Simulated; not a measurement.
# Ru2Te4, BLYP with spin-orbit coupling: a self-consistent calculation at fixed positions

Program: an electronic-structure code (development build), plane waves with its own PAW datasets. The cell is strained, with displaced atoms. It was generated, and needn't be a real material.

## Input

Lengths are in Å, energies in eV and positions fractional. Keys for the starting density, mixing and convergence are left out.

```yaml
crystal:
  lattice:
    - [5.23369, 0.033358, -0.087719]
    - [0.040373, 6.506478, 0.003228]
    - [-0.066505, 0.002022, 4.053899]
  atoms:
    - { symbol: Ru, position: [0.976236, 0.962968, 0.051418], spin: 2, spin_axis: [-0.0164, 0.0005, 0.99987] }
    - { symbol: Ru, position: [0.555623, 0.502756, 0.403899], spin: 2, spin_axis: [-0.0164, 0.0005, 0.99987] }
    - { symbol: Te, position: [0.227561, 0.374022, 0.988577] }
    - { symbol: Te, position: [0.798952, 0.543695, 0.980444] }
    - { symbol: Te, position: [0.699786, 0.132003, 0.485916] }
    - { symbol: Te, position: [0.317088, 0.901077, 0.562485] }
kpoints:
  mp_grid: { grid: [4, 3, 5], shift: [0.0, 0.5, 0.0] }
magnetization:
  noncollinear: true
  spin_orbit: true
scf:
  occupations: { method: fermi_dirac, width: 0.1312 }
hamiltonian:
  pseudopotentials: { kind: paw_fr }
  xc: blyp
basis:
  ecutwfc: 420
```

## Result

- Free energy: -39783.9703 eV per cell, -6630.6617 eV per atom (its zero depends on the PAW datasets)
- Energy extrapolated to zero smearing: -39783.9052 eV per cell
- Valence electrons: 96
- k-points at the start of the run: 60
- Spin: spinor wavefunctions, with every site's spin moment under 0.01 μB

Electrons near each atom are the smooth valence density's integral over a sphere (radii in Å: Ru 1.40, Te 1.40). The spheres may overlap, only waves up to 11 Å⁻¹ are summed, and the values aren't ionic charges.

| Atom | Electrons |
|---|---|
| Ru 1 | 15.09 |
| Ru 2 | 15.71 |
| Te 3 | 14.37 |
| Te 4 | 14.68 |
| Te 5 | 14.39 |
| Te 6 | 14.27 |

Long-wave Fourier components of the smooth valence density, as its integral over the cell times exp(-iG·r), in electrons:

| h k l | d, Å | Re | Im |
|---|---|---|---|
| 0 1 0 | 6.506 | -2.82 | -4.73 |
| 1 0 0 | 5.231 | -2.92 | 6.59 |
| 1 1 0 | 4.102 | 14.8 | -3.90 |
| 0 0 1 | 4.052 | 2.32 | -5.09 |
| 1 -1 0 | 4.052 | 9.49 | -8.35 |
| 0 1 1 | 3.442 | -15.1 | 3.39 |
| 0 1 -1 | 3.438 | -11.3 | -4.04 |
| 1 0 -1 | 3.256 | 22.7 | -4.49 |
| 0 2 0 | 3.253 | 30.5 | 8.68 |
| 1 0 1 | 3.153 | 34.7 | -1.43 |
| 1 1 -1 | 2.920 | -21.3 | 13.1 |
| 1 -1 -1 | 2.904 | 21.7 | 10.6 |
| 1 1 1 | 2.847 | -13.3 | -4.35 |
| 1 -1 1 | 2.828 | 22.4 | -9.21 |

This state isn't known to be the ground state.
